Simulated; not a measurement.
# La4In2, PBE: a self-consistent calculation at fixed positions

Program: an electronic-structure code (development build), plane waves with its own PAW datasets. The cell is a known structure type with other elements put in, at an estimated volume. It was generated, and needn't be a real material.

## Input

Lengths are in Å, energies in eV and positions fractional. Keys for the starting density, mixing and convergence are left out.

```yaml
crystal:
  lattice:
    - [2.823013, 4.889599, 0.0]
    - [-2.823013, 4.889599, 0.0]
    - [0.0, 0.0, 7.045627]
  atoms:
    - { symbol: La, position: [0.3333, 0.3334, 0.75] }
    - { symbol: La, position: [0.6666, 0.6667, 0.25] }
    - { symbol: In, position: [0.3333, 0.3334, 0.25] }
    - { symbol: In, position: [0.6666, 0.6667, 0.75] }
    - { symbol: La, position: [0.0, 0.0, 0.0] }
    - { symbol: La, position: [0.0, 0.0, 0.5] }
kpoints:
  mp_grid: { grid: [4, 4, 3], shift: [0.0, 0.0, 0.0] }
magnetization:
  spin_polarized: false
scf:
  occupations: { method: methfessel_paxton, width: 0.207 }
  lower_state_search: "off"
hamiltonian:
  pseudopotentials: { kind: paw }
  xc: pbe
basis:
  ecutwfc: 420
```

## Result

- Free energy: -36198.2825 eV per cell, -6033.0471 eV per atom (its zero depends on the PAW datasets)
- Energy extrapolated to zero smearing: -36198.2837 eV per cell
- Valence electrons: 70
- k-points at the start of the run: 14
- Spin: not polarised

Electrons near each atom are the smooth valence density's integral over a sphere (radii in Å: La 1.40, In 1.40). The spheres may overlap, only waves up to 11 Å⁻¹ are summed, and the values aren't ionic charges.

| Atom | Electrons |
|---|---|
| La 1 | 8.25 |
| La 2 | 8.25 |
| In 3 | 11.53 |
| In 4 | 11.53 |
| La 5 | 8.24 |
| La 6 | 8.24 |

Long-wave Fourier components of the smooth valence density, as its integral over the cell times exp(-iG·r), in electrons:

| h k l | d, Å | Re | Im |
|---|---|---|---|
| 0 1 0 | 4.890 | -3.26 | 0.01 |
| 1 0 0 | 4.890 | -3.26 | -0.01 |
| 1 1 0 | 4.890 | -3.25 | 0.00 |
| 0 1 1 | 4.017 | -6.03 | 0.00 |
| 0 1 -1 | 4.017 | 6.03 | 0.00 |
| 1 0 1 | 4.017 | -6.03 | 0.00 |
| 1 0 -1 | 4.017 | 6.03 | 0.00 |
| 1 1 1 | 4.017 | 6.03 | 0.00 |
| 1 1 -1 | 4.017 | -6.03 | 0.00 |
| 0 0 2 | 3.523 | -17.3 | 0.00 |
| 0 1 2 | 2.858 | 18.0 | 0.00 |
| 0 1 -2 | 2.858 | 18.0 | 0.00 |
| 1 0 2 | 2.858 | 18.0 | 0.00 |
| 1 0 -2 | 2.858 | 18.0 | 0.00 |

This state isn't known to be the ground state.
